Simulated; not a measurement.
# La3In, PBEsol: a self-consistent calculation at fixed positions

Program: an electronic-structure code (development build), plane waves with its own PAW datasets. The cell is strained, with displaced atoms. It was generated, and needn't be a real material.

## Input

Lengths are in Å, energies in eV and positions fractional. Keys for the starting density, mixing and convergence are left out.

```yaml
crystal:
  lattice:
    - [4.914143, 0.003653, -0.020373]
    - [0.003653, 4.8949, -0.011572]
    - [-0.020373, -0.011572, 4.859928]
  atoms:
    - { symbol: La, position: [0.989861, 0.494291, 0.511921] }
    - { symbol: La, position: [0.500833, 0.993807, 0.487532] }
    - { symbol: La, position: [0.488728, 0.492653, 0.981396] }
    - { symbol: In, position: [0.989714, 0.987955, 0.056132] }
kpoints:
  mp_grid: { grid: [4, 4, 4], shift: [0.0, 0.0, 0.5] }
magnetization:
  spin_polarized: false
scf:
  occupations: { method: fermi_dirac }
  lower_state_search: "off"
hamiltonian:
  pseudopotentials: { kind: paw }
  xc: pbesol
basis:
  ecutwfc: 420
```

## Result

- Free energy: -24010.4077 eV per cell, -6002.6019 eV per atom (its zero depends on the PAW datasets)
- Energy extrapolated to zero smearing: -24010.3264 eV per cell
- Valence electrons: 46
- k-points at the start of the run: 32
- Spin: not polarised

Electrons near each atom are the smooth valence density's integral over a sphere (radii in Å: La 1.40, In 1.40). The spheres may overlap, only waves up to 11 Å⁻¹ are summed, and the values aren't ionic charges.

| Atom | Electrons |
|---|---|
| La 1 | 8.37 |
| La 2 | 8.38 |
| La 3 | 8.37 |
| In 4 | 11.59 |

Long-wave Fourier components of the smooth valence density, as its integral over the cell times exp(-iG·r), in electrons:

| h k l | d, Å | Re | Im |
|---|---|---|---|
| 1 0 0 | 4.914 | 3.13 | 0.66 |
| 0 1 0 | 4.895 | 3.14 | 0.48 |
| 0 0 1 | 4.860 | 2.50 | -2.80 |
| 1 1 0 | 3.470 | 3.50 | 1.12 |
| 1 0 -1 | 3.470 | 2.87 | 2.59 |
| 1 -1 0 | 3.465 | 3.60 | 0.11 |
| 0 1 -1 | 3.457 | 2.80 | 4.64 |
| 1 0 1 | 3.441 | 3.31 | -2.92 |
| 0 1 1 | 3.441 | 3.36 | -3.89 |
| 1 1 -1 | 2.837 | 16.9 | 3.84 |
| 1 -1 -1 | 2.825 | 17.2 | 1.99 |
| 1 -1 1 | 2.818 | 17.2 | -2.07 |
| 1 1 1 | 2.812 | 17.3 | -0.20 |
| 2 0 0 | 2.457 | 13.9 | 1.46 |

This state isn't known to be the ground state.
